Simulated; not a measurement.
# Cr2CaS2, PBEsol with on-site exact exchange: a self-consistent calculation at fixed positions

Program: an electronic-structure code (development build), plane waves with its own PAW datasets. The cell is a known structure type with other elements put in, at an estimated volume. It was generated, and needn't be a real material.

## Input

Lengths are in Å, energies in eV and positions fractional. Keys for the starting density, mixing and convergence are left out.

```yaml
crystal:
  lattice:
    - [1.95362769, 3.38378295, 0.0]
    - [-1.95362769, 3.38378295, 0.0]
    - [0.0, 0.0, 6.4687898]
  symmetry: { detect: false, time_reversal: true }
  atoms:
    - { symbol: Cr, position: [0.3333, 0.3334, 0.37649], spin: 3.0 }
    - { symbol: Cr, position: [0.6667, 0.6666, 0.62351], spin: 3.0 }
    - { symbol: Ca, position: [0.0, 0.0, 0.0] }
    - { symbol: S, position: [0.3333, 0.3334, 0.7463] }
    - { symbol: S, position: [0.6667, 0.6666, 0.2537] }
kpoints:
  mp_grid: { grid: [5, 5, 3], shift: [0.0, 0.0, 0.5] }
magnetization:
  spin_polarized: true
scf:
  occupations: { method: fermi_dirac, width: 0.0947 }
  lower_state_search: standard
hamiltonian:
  pseudopotentials: { kind: paw }
  xc: pbesol
  hubbard:
    projectors: all-electron-ortho-atomic
    sites: [{ species: Cr, l: d, exx: { coeff: 0.15 } }]
basis:
  ecutwfc: 420
```

## Result

- Free energy: -10259.6701 eV per cell, -2051.9340 eV per atom (its zero depends on the PAW datasets)
- Energy extrapolated to zero smearing: -10259.6628 eV per cell
- Valence electrons: 50
- k-points at the start of the run: 38
- Spin: collinear
- Total spin moment of the cell: about 0.0 μB

Electrons near each atom are the smooth valence density's integral over a sphere (radii in Å: Cr 1.40, Ca 1.40, S 1.32). The spheres may overlap, only waves up to 11 Å⁻¹ are summed, and the values aren't ionic charges. The spin moments are the program's own, from other spheres that don't overlap.

| Atom | Electrons | Spin moment, μB |
|---|---|---|
| Cr 1 | 13.49 | 3.40 |
| Cr 2 | 13.49 | -3.40 |
| Ca 3 | 8.62 | 0.00 |
| S 4 | 5.64 | -0.01 |
| S 5 | 5.64 | 0.01 |

Long-wave Fourier components of the smooth valence density, as its integral over the cell times exp(-iG·r), in electrons:

| h k l | d, Å | Re | Im |
|---|---|---|---|
| 0 0 1 | 6.469 | -9.80 | 0.00 |
| 1 1 0 | 3.384 | -7.12 | 0.00 |
| 1 0 0 | 3.384 | -7.12 | 0.00 |
| 0 1 0 | 3.384 | -7.13 | 0.00 |
| 0 0 2 | 3.234 | 0.51 | 0.00 |
| 1 1 1 | 2.998 | 19.2 | 0.00 |
| 1 1 -1 | 2.998 | 5.54 | 0.00 |
| 1 0 1 | 2.998 | 5.54 | 0.00 |
| 1 0 -1 | 2.998 | 19.2 | 0.00 |
| 0 1 1 | 2.998 | 5.55 | 0.00 |
| 0 1 -1 | 2.998 | 19.2 | 0.00 |
| 1 1 2 | 2.338 | -7.66 | 0.00 |
| 1 1 -2 | 2.338 | 19.2 | 0.00 |
| 1 0 2 | 2.338 | 19.2 | 0.00 |

This state isn't known to be the ground state.
